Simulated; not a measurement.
# Cu4F16Na8Ni, a composed functional: a self-consistent calculation at fixed positions

Program: an electronic-structure code (development build), plane waves with its own PAW datasets. The cell is a crystal's, with a point defect. It was generated, and needn't be a real material.

## Input

Lengths are in Å, energies in eV and positions fractional. Keys for the starting density, mixing and convergence are left out.

```yaml
crystal:
  lattice:
    - [6.633571, -0.002382, 0.142508]
    - [-0.003416, 9.335921, 0.255841]
    - [-0.125242, 0.153176, 5.805903]
  atoms:
    - { symbol: Cu, position: [0.985012, 0.001895, 0.002938] }
    - { symbol: Cu, position: [0.496059, 0.99981, 0.984972] }
    - { symbol: Cu, position: [0.013743, 0.497635, 0.514239] }
    - { symbol: Cu, position: [0.519484, 0.49696, 0.497691] }
    - { symbol: F, position: [0.28707, 0.449711, 0.254343] }
    - { symbol: F, position: [0.792124, 0.442214, 0.289866] }
    - { symbol: F, position: [0.201592, 0.939063, 0.233929] }
    - { symbol: F, position: [0.703757, 0.95768, 0.237523] }
    - { symbol: F, position: [0.215845, 0.545367, 0.722224] }
    - { symbol: F, position: [0.712382, 0.548663, 0.735803] }
    - { symbol: F, position: [0.284552, 0.059457, 0.777124] }
    - { symbol: F, position: [0.768261, 0.041556, 0.786939] }
    - { symbol: Na, position: [0.259467, 0.179791, 0.407192] }
    - { symbol: Na, position: [0.751728, 0.189013, 0.428117] }
    - { symbol: Na, position: [0.243478, 0.679306, 0.070295] }
    - { symbol: Na, position: [0.745082, 0.682859, 0.0602] }
    - { symbol: Na, position: [0.256087, 0.815019, 0.58641] }
    - { symbol: Na, position: [0.734604, 0.819193, 0.583093] }
    - { symbol: Na, position: [0.256371, 0.317857, 0.936365] }
    - { symbol: Na, position: [0.755521, 0.312269, 0.929521] }
    - { symbol: F, position: [0.990648, 0.186636, 0.114094] }
    - { symbol: F, position: [0.518559, 0.179799, 0.149939] }
    - { symbol: F, position: [0.503434, 0.68862, 0.364604] }
    - { symbol: F, position: [0.985737, 0.687911, 0.391738] }
    - { symbol: F, position: [0.497792, 0.817926, 0.87247] }
    - { symbol: F, position: [0.001008, 0.810662, 0.883343] }
    - { symbol: F, position: [0.022381, 0.311182, 0.625227] }
    - { symbol: F, position: [0.494421, 0.304001, 0.624783] }
    - { symbol: Ni, position: [0.046309, 0.012785, 0.595286] }
kpoints:
  mp_grid: { grid: [3, 2, 3], shift: [0.0, 0.0, 0.5] }
magnetization:
  spin_polarized: false
scf:
  occupations: { method: fermi_dirac }
  lower_state_search: "off"
hamiltonian:
  pseudopotentials: { kind: paw }
  xc: { exchange: { rpw86: 0.16, slater: 0.84 }, correlation: pbe }
basis:
  ecutwfc: 420
```

## Result

- Free energy: -56272.8313 eV per cell, -1940.4425 eV per atom (its zero depends on the PAW datasets)
- Energy extrapolated to zero smearing: -56272.5009 eV per cell
- Valence electrons: 278
- k-points at the start of the run: 10
- Spin: not polarised

Electrons near each atom are the smooth valence density's integral over a sphere (radii in Å: Cu 1.40, F 0.96, Na 1.40, Ni 1.38). The spheres may overlap, only waves up to 11 Å⁻¹ are summed, and the values aren't ionic charges.

| Atom | Electrons |
|---|---|
| Cu 1 | 19.06 |
| Cu 2 | 19.00 |
| Cu 3 | 19.18 |
| Cu 4 | 18.78 |
| F 5 | 6.63 |
| F 6 | 6.63 |
| F 7 | 6.61 |
| F 8 | 6.63 |
| F 9 | 6.66 |
| F 10 | 6.65 |
| F 11 | 6.67 |
| F 12 | 6.67 |
| Na 13 | 8.45 |
| Na 14 | 8.41 |
| Na 15 | 8.32 |
| Na 16 | 8.34 |
| Na 17 | 8.43 |
| Na 18 | 8.37 |
| Na 19 | 8.34 |
| Na 20 | 8.34 |
| F 21 | 6.69 |
| F 22 | 6.67 |
| F 23 | 6.66 |
| F 24 | 6.66 |
| F 25 | 6.70 |
| F 26 | 6.66 |
| F 27 | 6.68 |
| F 28 | 6.67 |
| Ni 29 | 17.42 |

Long-wave Fourier components of the smooth valence density, as the integral over the cell of the density times exp(-iG·r), in electrons:

| h k l | d, Å | Re | Im |
|---|---|---|---|
| 0 1 0 | 9.326 | 17.9 | -2.96 |
| 1 0 0 | 6.635 | 14.0 | -2.28 |
| 0 0 1 | 5.801 | -12.2 | 11.7 |
| 1 -1 0 | 5.407 | 13.8 | -1.03 |
| 1 1 0 | 5.406 | 13.0 | -3.92 |
| 0 1 1 | 5.049 | 50.7 | 10.3 |
| 0 1 -1 | 4.811 | 54.3 | -6.66 |
| 0 2 0 | 4.663 | 45.8 | -1.73 |
| 1 0 -1 | 4.367 | -14.1 | -4.28 |
| 1 0 1 | 4.367 | -7.66 | 12.3 |
| 1 -1 -1 | 4.018 | -12.3 | 0.67 |
| 1 1 1 | 4.018 | -5.86 | 8.99 |
| 1 1 -1 | 3.895 | -13.3 | 4.54 |
| 1 -1 1 | 3.895 | -10.1 | 12.7 |

This state isn't known to be the ground state. Spin polarisation was switched off, and a magnetic state may lie much lower.
